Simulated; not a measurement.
# Fe2O4Tl2, PBE with spin-orbit coupling: a self-consistent calculation at fixed positions

Program: an electronic-structure code (development build), plane waves with its own PAW datasets. The cell is strained, with displaced atoms. It was generated, and needn't be a real material.

## Input

Lengths are in Å, energies in eV and positions fractional. Keys for the starting density, mixing and convergence are left out.

```yaml
crystal:
  lattice:
    - [5.55685, -0.054135, 0.081302]
    - [-2.825307, 4.675617, -0.118057]
    - [0.102627, -3.177493, 4.990964]
  atoms:
    - { symbol: Fe, position: [0.370759, 0.769732, 0.147716], spin: 4, spin_axis: [-0.91335, -0.39248, 0.10836] }
    - { symbol: Fe, position: [0.621599, 0.279325, 0.924504], spin: 4, spin_axis: [-0.91335, -0.39248, 0.10836] }
    - { symbol: O, position: [0.532714, 0.029096, 0.522553] }
    - { symbol: O, position: [0.513805, 0.969843, 0.972351] }
    - { symbol: O, position: [0.020668, 0.492588, 0.994447] }
    - { symbol: O, position: [0.480277, 0.499647, 0.99922] }
    - { symbol: Tl, position: [0.157496, 0.2703, 0.395049] }
    - { symbol: Tl, position: [0.895503, 0.759907, 0.633602] }
kpoints:
  mp_grid: { grid: [4, 5, 4], shift: [0.5, 0.0, 0.5] }
magnetization:
  noncollinear: true
  spin_orbit: true
scf:
  occupations: { method: fermi_dirac }
hamiltonian:
  pseudopotentials: { kind: paw_fr }
  xc: pbe
basis:
  ecutwfc: 420
```

## Result

- Free energy: -34187.0532 eV per cell, -4273.3816 eV per atom (its zero depends on the PAW datasets)
- Energy extrapolated to zero smearing: -34187.0038 eV per cell
- Valence electrons: 82
- k-points at the start of the run: 80
- Spin: spinor wavefunctions
- Total spin moment of the cell: about (0.0, 0.0, 0.0) μB

Electrons near each atom are the smooth valence density's integral over a sphere (radii in Å: Fe 1.40, O 0.95, Tl 1.40). The spheres may overlap, only waves up to 11 Å⁻¹ are summed, and the values aren't ionic charges. The spin moments are the program's own, under a smooth weight round each atom that overlaps its neighbours', so an atom can show some of a neighbour's spin and they needn't add up to the total.

| Atom | Electrons | Spin moment (x, y, z), μB |
|---|---|---|
| Fe 1 | 17.99 | -0.57, -2.23, -1.25 |
| Fe 2 | 17.70 | 0.58, 2.30, 1.28 |
| O 3 | 5.58 | -0.02, -0.08, -0.04 |
| O 4 | 5.84 | 0.03, 0.13, 0.07 |
| O 5 | 5.83 | -0.06, -0.21, -0.12 |
| O 6 | 5.85 | 0.02, 0.10, 0.06 |
| Tl 7 | 11.14 | 0.00, 0.00, 0.00 |
| Tl 8 | 11.13 | 0.00, -0.01, -0.01 |

Long-wave Fourier components of the smooth valence density, as its integral over the cell times exp(-iG·r), in electrons:

| h k l | d, Å | Re | Im |
|---|---|---|---|
| 0 0 1 | 4.936 | 16.8 | -1.47 |
| 1 -1 0 | 4.519 | -15.2 | -1.08 |
| 1 0 0 | 4.514 | -16.8 | -2.37 |
| 0 1 -1 | 4.474 | -15.2 | -1.12 |
| 1 -1 1 | 4.111 | -2.20 | 1.25 |
| 1 0 -1 | 3.970 | -1.83 | -0.98 |
| 0 1 0 | 3.880 | -1.45 | -0.05 |
| 0 1 -2 | 2.942 | -34.6 | -7.80 |
| 1 0 1 | 2.926 | -34.8 | 4.96 |
| 1 -1 -1 | 2.876 | -32.8 | -5.02 |
| 2 -1 0 | 2.777 | 33.2 | -0.84 |
| 1 -2 1 | 2.728 | 33.6 | 1.41 |
| 1 1 -1 | 2.683 | 32.7 | 0.28 |
| 1 -1 2 | 2.570 | -3.23 | 0.39 |

This state isn't known to be the ground state.
